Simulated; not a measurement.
# Ba2B2O6Mg, r2SCAN: a self-consistent calculation at fixed positions

Program: an electronic-structure code (development build), plane waves with its own PAW datasets. The cell is a slab in vacuum. It was generated, and needn't be a real material.

## Input

Lengths are in Å, energies in eV and positions fractional. Keys for the starting density, mixing and convergence are left out.

```yaml
crystal:
  lattice:
    - [6.452244, 0.0, 0.0]
    - [-2.382583, 4.892416, 0.0]
    - [0.0, 0.0, 20.61622967]
  atoms:
    - { symbol: Ba, position: [0.625734, 0.269903, 0.41229653] }
    - { symbol: Ba, position: [0.151037, 0.030201, 0.5363428] }
    - { symbol: B, position: [0.162272, 0.550296, 0.45717319] }
    - { symbol: B, position: [0.663866, 0.770181, 0.49204225] }
    - { symbol: O, position: [0.071353, 0.458706, 0.52407265] }
    - { symbol: O, position: [0.199263, 0.308454, 0.42345938] }
    - { symbol: O, position: [0.193874, 0.747491, 0.42077597] }
    - { symbol: O, position: [0.740699, 0.817836, 0.43247383] }
    - { symbol: O, position: [0.602435, 0.497458, 0.52503307] }
    - { symbol: O, position: [0.635413, 0.001166, 0.52618071] }
    - { symbol: Mg, position: [0.801732, 0.377719, 0.58770347] }
kpoints:
  mp_grid: { grid: [3, 4, 1], shift: [0.5, 0.0, 0.0] }
magnetization:
  spin_polarized: false
scf:
  occupations: { method: methfessel_paxton, width: 0.0102 }
  lower_state_search: "off"
hamiltonian:
  pseudopotentials: { kind: paw }
  xc: r2scan
efield:
  axis: 3
  dipole_correction: true
  amplitude: -0.011
basis:
  ecutwfc: 500
```

## Result

- Free energy: -17588.1925 eV per cell, -1598.9266 eV per atom (its zero depends on the PAW datasets)
- Energy extrapolated to zero smearing: -17588.1925 eV per cell
- Valence electrons: 72
- k-points at the start of the run: 7
- Spin: not polarised

Electrons near each atom are the smooth valence density's integral over a sphere (radii in Å: Ba 1.40, B 1.15, O 0.95, Mg 1.40). The spheres may overlap, only waves up to 11 Å⁻¹ are summed, and the values aren't ionic charges.

| Atom | Electrons |
|---|---|
| Ba 1 | 7.31 |
| Ba 2 | 7.34 |
| B 3 | 4.85 |
| B 4 | 4.69 |
| O 5 | 5.79 |
| O 6 | 5.59 |
| O 7 | 5.91 |
| O 8 | 5.87 |
| O 9 | 5.75 |
| O 10 | 5.71 |
| Mg 11 | 8.94 |

Long-wave Fourier components of the smooth valence density, as the integral over the cell of the density times exp(-iG·r), in electrons:

| h k l | d, Å | Re | Im |
|---|---|---|---|
| 0 0 1 | 20.616 | -65.7 | -4.02 |
| 0 0 2 | 10.308 | 49.1 | 6.19 |
| 0 0 3 | 6.872 | -27.4 | -5.30 |
| 1 0 0 | 5.801 | 2.20 | 7.52 |
| 1 0 1 | 5.584 | -6.48 | -4.25 |
| 1 0 -1 | 5.584 | 2.55 | -8.79 |
| 0 0 4 | 5.154 | 6.83 | 1.43 |
| 1 0 2 | 5.055 | 8.99 | 0.45 |
| 1 0 -2 | 5.055 | -6.51 | 7.51 |
| 1 -1 0 | 4.960 | -6.09 | -1.77 |
| 0 1 0 | 4.892 | -7.35 | -6.49 |
| 1 -1 1 | 4.823 | 6.69 | -1.83 |
| 1 -1 -1 | 4.823 | 2.87 | 3.51 |
| 0 1 1 | 4.760 | 9.28 | 3.56 |

This state isn't known to be the ground state.
